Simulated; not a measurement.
# BaHRhGa, a composed functional: a self-consistent calculation at fixed positions

Program: an electronic-structure code (development build), plane waves with its own PAW datasets. The cell is a known structure type with other elements put in, at an estimated volume. It was generated, and needn't be a real material.

## Input

Lengths are in Å, energies in eV and positions fractional. Keys for the starting density, mixing and convergence are left out.

```yaml
crystal:
  lattice:
    - [4.317051, 0.0, 0.0]
    - [-2.158525, 3.738677, 0.0]
    - [0.0, 0.0, 5.289353]
  atoms:
    - { symbol: Ba, position: [0.0, 0.0, 0.0] }
    - { symbol: H, position: [0.6667, 0.3333, 0.8759] }
    - { symbol: Rh, position: [0.3333, 0.6667, 0.4555] }
    - { symbol: Ga, position: [0.6667, 0.3333, 0.5423] }
kpoints:
  mp_grid: { grid: [5, 5, 4], shift: [0.0, 0.0, 0.0] }
magnetization:
  spin_polarized: false
scf:
  occupations: { method: fermi_dirac, width: 0.0467 }
  lower_state_search: "off"
hamiltonian:
  pseudopotentials: { kind: paw }
  xc: { exchange: r2scan, correlation: pbe }
basis:
  ecutwfc: 500
```

## Result

- Free energy: -16185.7895 eV per cell, -4046.4474 eV per atom (its zero depends on the PAW datasets)
- Energy extrapolated to zero smearing: -16185.7873 eV per cell
- Valence electrons: 41
- k-points at the start of the run: 33
- Spin: not polarised

Electrons near each atom are the smooth valence density's integral over a sphere (radii in Å: Ba 1.40, H 0.66, Rh 1.40, Ga 1.40). The spheres may overlap, only waves up to 11 Å⁻¹ are summed, and the values aren't ionic charges.

| Atom | Electrons |
|---|---|
| Ba 1 | 7.37 |
| H 2 | 0.70 |
| Rh 3 | 16.25 |
| Ga 4 | 12.13 |

Long-wave Fourier components of the smooth valence density, as its integral over the cell times exp(-iG·r), in electrons:

| h k l | d, Å | Re | Im |
|---|---|---|---|
| 0 0 1 | 5.289 | -17.7 | -0.40 |
| 0 1 0 | 3.739 | -6.98 | 1.42 |
| 1 0 0 | 3.739 | -6.98 | -1.42 |
| 1 -1 0 | 3.739 | -7.00 | 1.42 |
| 0 1 1 | 3.053 | 18.0 | -1.89 |
| 0 1 -1 | 3.053 | 7.76 | -1.99 |
| 1 0 1 | 3.053 | 7.76 | 1.99 |
| 1 0 -1 | 3.053 | 18.0 | 1.89 |
| 1 -1 1 | 3.053 | 18.0 | -1.89 |
| 1 -1 -1 | 3.053 | 7.78 | -1.99 |
| 0 0 2 | 2.645 | 18.0 | 1.48 |
| 0 1 2 | 2.159 | -11.0 | -0.45 |
| 0 1 -2 | 2.159 | 1.20 | 0.36 |
| 1 0 2 | 2.159 | 1.20 | -0.36 |

This state isn't known to be the ground state.
